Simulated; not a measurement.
# LiEr3In, PBE: a self-consistent calculation at fixed positions

Program: an electronic-structure code (development build), plane waves with its own PAW datasets. The cell is a known structure type with other elements put in, at an estimated volume. It was generated, and needn't be a real material.

## Input

Lengths are in Å, energies in eV and positions fractional. Keys for the starting density, mixing and convergence are left out.

```yaml
crystal:
  lattice:
    - [4.76338186, 0.0, 0.0]
    - [0.0, 4.76338186, 0.0]
    - [0.0, 0.0, 4.76338186]
  atoms:
    - { symbol: Li, position: [0.5, 0.5, 0.5] }
    - { symbol: Er, position: [0.5, 0.5, 0.0], spin: 3.0 }
    - { symbol: Er, position: [0.0, 0.5, 0.5], spin: -3.0 }
    - { symbol: Er, position: [0.5, 0.0, 0.5], spin: 3.0 }
    - { symbol: In, position: [0.0, 0.0, 0.0] }
kpoints:
  mp_grid: { grid: [4, 4, 4], shift: [0.0, 0.0, 0.0] }
magnetization:
  spin_polarized: true
scf:
  occupations: { method: fermi_dirac, width: 0.0561 }
hamiltonian:
  pseudopotentials: { kind: paw }
  xc: pbe
basis:
  ecutwfc: 420
```

## Result

- Free energy: -42061.2771 eV per cell, -8412.2554 eV per atom (its zero depends on the PAW datasets)
- Energy extrapolated to zero smearing: -42061.2024 eV per cell
- Valence electrons: 82
- k-points at the start of the run: 36 (the crystal's symmetry wasn't imposed)
- Spin: collinear
- Total spin moment of the cell: about 2.5 μB

Electrons near each atom are the smooth valence density's integral over a sphere (radii in Å: Li 1.40, Er 1.40, In 1.40). The spheres may overlap, only waves up to 11 Å⁻¹ are summed, and the values aren't ionic charges. The spin moments are the program's own, from other spheres that don't overlap.

| Atom | Electrons | Spin moment, μB |
|---|---|---|
| Li 1 | 4.08 | -0.01 |
| Er 2 | 20.13 | 2.55 |
| Er 3 | 20.13 | -2.57 |
| Er 4 | 20.13 | 2.55 |
| In 5 | 11.55 | 0.01 |

Long-wave Fourier components of the smooth valence density, as its integral over the cell times exp(-iG·r), in electrons:

| h k l | d, Å | Re | Im |
|---|---|---|---|
| 0 0 1 | 4.763 | -10.3 | 0.00 |
| 0 1 0 | 4.763 | -10.3 | 0.00 |
| 1 0 0 | 4.763 | -10.3 | 0.00 |
| 0 1 1 | 3.368 | -5.08 | 0.00 |
| 0 1 -1 | 3.368 | -5.08 | 0.00 |
| 1 0 1 | 3.368 | -5.09 | 0.00 |
| 1 0 -1 | 3.368 | -5.08 | 0.00 |
| 1 1 0 | 3.368 | -5.09 | 0.00 |
| 1 -1 0 | 3.368 | -5.08 | 0.00 |
| 1 1 1 | 2.750 | 46.0 | 0.00 |
| 1 1 -1 | 2.750 | 46.0 | 0.00 |
| 1 -1 1 | 2.750 | 46.0 | 0.00 |
| 1 -1 -1 | 2.750 | 46.0 | 0.00 |
| 0 0 2 | 2.382 | 43.9 | 0.00 |

This state isn't known to be the ground state. An open f shell has many self-consistent states, and a run often ends in a higher one.
